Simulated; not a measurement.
# Bi2O4HoBr, PBE: a self-consistent calculation at fixed positions

Program: an electronic-structure code (development build), plane waves with its own PAW datasets. The cell is strained, with displaced atoms. It was generated, and needn't be a real material.

## Input

Lengths are in Å, energies in eV and positions fractional. Keys for the starting density, mixing and convergence are left out.

```yaml
crystal:
  lattice:
    - [3.978101, -0.022881, -0.016376]
    - [-0.022881, 4.017358, -0.043889]
    - [-0.038731, -0.1038, 9.476601]
  atoms:
    - { symbol: Bi, position: [0.468681, 0.503716, 0.725367] }
    - { symbol: Bi, position: [0.540643, 0.488549, 0.272298] }
    - { symbol: O, position: [0.498487, 0.989806, 0.821072] }
    - { symbol: O, position: [0.986347, 0.48681, 0.859392] }
    - { symbol: O, position: [0.500503, 0.029512, 0.142598] }
    - { symbol: O, position: [0.976339, 0.490663, 0.155061] }
    - { symbol: Ho, position: [0.97395, 0.951205, 0.007145] }
    - { symbol: Br, position: [0.005227, 0.998418, 0.494071] }
kpoints:
  mp_grid: { grid: [5, 5, 2], shift: [0.5, 0.0, 0.0] }
magnetization:
  spin_polarized: false
scf:
  occupations: { method: fermi_dirac }
  lower_state_search: "off"
hamiltonian:
  pseudopotentials: { kind: paw }
  xc: pbe
basis:
  ecutwfc: 420
```

## Result

- Free energy: -41166.8982 eV per cell, -5145.8623 eV per atom (its zero depends on the PAW datasets)
- Energy extrapolated to zero smearing: -41166.5401 eV per cell
- Valence electrons: 82
- k-points at the start of the run: 26
- Spin: not polarised

Electrons near each atom are the smooth valence density's integral over a sphere (radii in Å: Bi 1.40, O 0.95, Ho 1.40, Br 1.40). The spheres may overlap, only waves up to 11 Å⁻¹ are summed, and the values aren't ionic charges.

| Atom | Electrons |
|---|---|
| Bi 1 | 12.67 |
| Bi 2 | 12.71 |
| O 3 | 5.64 |
| O 4 | 5.60 |
| O 5 | 5.64 |
| O 6 | 5.67 |
| Ho 7 | 18.83 |
| Br 8 | 6.04 |

Long-wave Fourier components of the smooth valence density, as its integral over the cell times exp(-iG·r), in electrons:

| h k l | d, Å | Re | Im |
|---|---|---|---|
| 0 0 1 | 9.475 | 22.5 | -0.74 |
| 0 0 2 | 4.737 | -6.94 | -2.24 |
| 0 1 0 | 4.016 | -0.43 | 2.99 |
| 1 0 0 | 3.978 | 0.55 | 4.16 |
| 0 1 -1 | 3.727 | 14.3 | 3.58 |
| 1 0 -1 | 3.679 | 10.0 | 5.05 |
| 0 1 1 | 3.669 | 11.1 | 3.90 |
| 1 0 1 | 3.657 | 19.1 | 1.48 |
| 0 0 3 | 3.158 | 0.42 | -4.03 |
| 0 1 -2 | 3.097 | 30.7 | 6.48 |
| 1 0 -2 | 3.059 | 33.1 | 0.96 |
| 1 0 2 | 3.034 | 31.9 | 1.84 |
| 0 1 2 | 3.031 | 29.3 | 2.86 |
| 1 -1 0 | 2.843 | 12.3 | -3.67 |

This state isn't known to be the ground state.
